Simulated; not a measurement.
# SnHfSb, PBE: a self-consistent calculation at fixed positions

Program: an electronic-structure code (development build), plane waves with its own PAW datasets. The cell is a known structure type with other elements put in, then strained and with its atoms displaced. It was generated, and needn't be a real material.

## Input

Lengths are in Å, energies in eV and positions fractional. Keys for the starting density, mixing and convergence are left out.

```yaml
crystal:
  lattice:
    - [-0.022113, 3.327542, 3.35572]
    - [3.310879, 0.010747, 3.322861]
    - [3.313717, 3.297521, 0.007908]
  atoms:
    - { symbol: Sn, position: [0.414125, 0.479284, 0.589871] }
    - { symbol: Hf, position: [0.962926, 0.974582, 0.037449] }
    - { symbol: Sb, position: [0.292208, 0.21243, 0.28881] }
kpoints:
  mp_grid: { grid: [5, 5, 5], shift: [0.0, 0.0, 0.0] }
magnetization:
  spin_polarized: false
scf:
  occupations: { method: fermi_dirac }
  lower_state_search: "off"
hamiltonian:
  pseudopotentials: { kind: paw }
  xc: pbe
basis:
  ecutwfc: 420
```

## Result

- Free energy: -28227.8893 eV per cell, -9409.2964 eV per atom (its zero depends on the PAW datasets)
- Energy extrapolated to zero smearing: -28227.8453 eV per cell
- Valence electrons: 55
- k-points at the start of the run: 63
- Spin: not polarised

Electrons near each atom are the smooth valence density's integral over a sphere (radii in Å: Sn 1.40, Hf 1.40, Sb 1.40). The spheres may overlap, only waves up to 11 Å⁻¹ are summed, and the values aren't ionic charges.

| Atom | Electrons |
|---|---|
| Sn 1 | 12.44 |
| Hf 2 | 24.03 |
| Sb 3 | 13.55 |

Long-wave Fourier components of the smooth valence density, as its integral over the cell times exp(-iG·r), in electrons:

| h k l | d, Å | Re | Im |
|---|---|---|---|
| 1 0 0 | 3.869 | 8.20 | -10.7 |
| 1 1 1 | 3.834 | 12.8 | 12.3 |
| 0 0 1 | 3.822 | 8.54 | -9.65 |
| 0 1 0 | 3.818 | 12.4 | -8.39 |
| 1 1 0 | 3.335 | 14.4 | 12.9 |
| 0 1 1 | 3.323 | 16.8 | -5.03 |
| 1 0 1 | 3.307 | 18.8 | 4.45 |
| 1 0 -1 | 2.363 | 22.7 | 12.0 |
| 2 1 1 | 2.363 | 24.5 | 5.69 |
| 1 -1 0 | 2.351 | 26.3 | 0.19 |
| 1 2 1 | 2.345 | 26.9 | 5.70 |
| 1 1 2 | 2.337 | 26.1 | -7.41 |
| 0 1 -1 | 2.334 | 24.2 | 12.8 |
| 2 1 0 | 2.021 | 9.82 | 7.82 |

This state isn't known to be the ground state.
